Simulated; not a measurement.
# S4Sc2, HSE06: a self-consistent calculation at fixed positions

Program: an electronic-structure code (development build), plane waves with its own PAW datasets. The cell is a known structure type with other elements put in, then strained and with its atoms displaced. It was generated, and needn't be a real material.

## Input

Lengths are in Å, energies in eV and positions fractional. Keys for the starting density, mixing and convergence are left out.

```yaml
crystal:
  lattice:
    - [0.0232, 3.863043, 3.880317]
    - [4.006721, -0.017488, 3.921004]
    - [3.973513, 3.870522, 0.015721]
  atoms:
    - { symbol: S, position: [0.650978, 0.646126, 0.64403] }
    - { symbol: S, position: [0.085349, 0.644231, 0.635306] }
    - { symbol: S, position: [0.630819, 0.587209, 0.136781] }
    - { symbol: S, position: [0.634335, 0.146586, 0.616233] }
    - { symbol: Sc, position: [0.951511, 0.996777, 0.061056] }
    - { symbol: Sc, position: [0.24387, 0.23305, 0.260963] }
kpoints:
  mp_grid: { grid: [2, 2, 2], shift: [0, 0, 0] }
magnetization:
  spin_polarized: false
scf:
  occupations: { method: fermi_dirac, width: 0.0205 }
hamiltonian:
  pseudopotentials: { kind: paw }
  xc: hse06
basis:
  ecutwfc: 420
```

## Result

The hybrid ran on the mesh above. Its free energy and density were then corrected to a 4×4×4 mesh, by adding the change that a PBE run showed between the two meshes.

- Free energy: -7880.1191 eV per cell, -1313.3532 eV per atom (its zero depends on the PAW datasets)
- Valence electrons: 46
- k-points at the start of the run: 8
- Spin: not polarised

Electrons near each atom are the smooth valence density's integral over a sphere (radii in Å: S 1.32, Sc 1.40). The spheres may overlap, only waves up to 11 Å⁻¹ are summed, and the values aren't ionic charges.

| Atom | Electrons |
|---|---|
| S 1 | 5.23 |
| S 2 | 5.20 |
| S 3 | 5.17 |
| S 4 | 5.18 |
| Sc 5 | 9.20 |
| Sc 6 | 9.15 |

Long-wave Fourier components of the smooth valence density, as its integral over the cell times exp(-iG·r), in electrons:

| h k l | d, Å | Re | Im |
|---|---|---|---|
| 0 1 0 | 4.556 | 2.88 | -2.52 |
| 1 1 1 | 4.528 | 2.69 | 0.17 |
| 0 0 1 | 4.505 | 1.24 | -5.21 |
| 1 0 0 | 4.493 | 3.54 | 1.83 |
| 0 1 1 | 3.978 | -2.35 | -2.95 |
| 1 1 0 | 3.892 | -0.33 | 1.49 |
| 1 0 1 | 3.876 | -1.31 | -0.33 |
| 1 2 1 | 2.802 | 11.6 | 3.35 |
| 1 -1 0 | 2.779 | 11.1 | -0.37 |
| 1 1 2 | 2.772 | 11.2 | -1.69 |
| 1 0 -1 | 2.763 | 10.1 | 3.25 |
| 0 1 -1 | 2.755 | 11.0 | 2.90 |
| 2 1 1 | 2.738 | 11.2 | 2.38 |
| 0 2 1 | 2.401 | 7.60 | 4.03 |

This state isn't known to be the ground state.
